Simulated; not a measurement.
# Ba4Si4N8, a composed functional: a self-consistent calculation at fixed positions

Program: an electronic-structure code (development build), plane waves with its own PAW datasets. The cell is a slab in vacuum. It was generated, and needn't be a real material.

## Input

Lengths are in Å, energies in eV and positions fractional. Keys for the starting density, mixing and convergence are left out.

```yaml
crystal:
  lattice:
    - [5.455438, 0.0, 0.0]
    - [-2.71603, -5.501634, 0.0]
    - [0.0, 0.0, 23.54957205]
  atoms:
    - { symbol: Ba, position: [0.66522, 0.327777, 0.57195263] }
    - { symbol: Ba, position: [0.811938, 0.672417, 0.4107629] }
    - { symbol: Ba, position: [0.336612, 0.651731, 0.60670763] }
    - { symbol: Ba, position: [0.168895, 0.302104, 0.45751342] }
    - { symbol: Si, position: [0.967928, 0.914962, 0.54917949] }
    - { symbol: Si, position: [0.560453, 0.094869, 0.38935105] }
    - { symbol: Si, position: [0.075217, 0.107834, 0.63905926] }
    - { symbol: Si, position: [0.44599, 0.930353, 0.47201216] }
    - { symbol: "N", position: [0.618087, 0.211357, 0.4680495] }
    - { symbol: "N", position: [0.923799, 0.818592, 0.61697658] }
    - { symbol: "N", position: [0.38881, 0.796371, 0.41171366] }
    - { symbol: "N", position: [0.119188, 0.207757, 0.56053747] }
    - { symbol: "N", position: [0.659904, 0.822612, 0.52053022] }
    - { symbol: "N", position: [0.867574, 0.206904, 0.36168668] }
    - { symbol: "N", position: [0.364603, 0.203876, 0.36094074] }
    - { symbol: "N", position: [0.187509, 0.781176, 0.51295909] }
kpoints:
  mp_grid: { grid: [4, 3, 1], shift: [0.5, 0.5, 0.0] }
magnetization:
  spin_polarized: false
scf:
  occupations: { method: fermi_dirac, width: 0.0778 }
  lower_state_search: "off"
hamiltonian:
  pseudopotentials: { kind: paw }
  xc: { exchange: slater, correlation: pbe }
efield:
  axis: 3
  dipole_correction: true
basis:
  ecutwfc: 420
```

## Result

- Free energy: -28185.5873 eV per cell, -1761.5992 eV per atom (its zero depends on the PAW datasets)
- Energy extrapolated to zero smearing: -28185.5086 eV per cell
- Valence electrons: 96
- k-points at the start of the run: 6
- Spin: not polarised

Electrons near each atom are the smooth valence density's integral over a sphere (radii in Å: Ba 1.40, Si 1.40, N 1.02). The spheres may overlap, only waves up to 11 Å⁻¹ are summed, and the values aren't ionic charges.

| Atom | Electrons |
|---|---|
| Ba 1 | 7.44 |
| Ba 2 | 7.36 |
| Ba 3 | 7.48 |
| Ba 4 | 7.49 |
| Si 5 | 6.29 |
| Si 6 | 6.22 |
| Si 7 | 4.22 |
| Si 8 | 7.07 |
| N 9 | 5.13 |
| N 10 | 5.11 |
| N 11 | 5.16 |
| N 12 | 5.09 |
| N 13 | 4.98 |
| N 14 | 4.65 |
| N 15 | 4.66 |
| N 16 | 5.02 |

Long-wave Fourier components of the smooth valence density, as its integral over the cell times exp(-iG·r), in electrons:

| h k l | d, Å | Re | Im |
|---|---|---|---|
| 0 0 1 | 23.550 | -81.0 | -1.54 |
| 0 0 2 | 11.775 | 44.8 | 1.60 |
| 0 0 3 | 7.850 | -7.02 | 0.17 |
| 0 0 4 | 5.887 | -15.3 | -2.58 |
| 0 1 0 | 5.502 | 7.00 | -2.31 |
| 0 1 1 | 5.357 | -12.2 | -1.06 |
| 0 1 -1 | 5.357 | 0.88 | 2.72 |
| 0 1 2 | 4.984 | 10.8 | 4.48 |
| 0 1 -2 | 4.984 | -5.11 | -0.65 |
| 1 0 0 | 4.892 | -1.04 | -1.61 |
| 1 -1 0 | 4.883 | 0.93 | 0.80 |
| 1 0 1 | 4.790 | 3.75 | 6.12 |
| 1 0 -1 | 4.790 | -0.69 | -3.44 |
| 1 -1 1 | 4.782 | -1.43 | 3.86 |

This state isn't known to be the ground state.
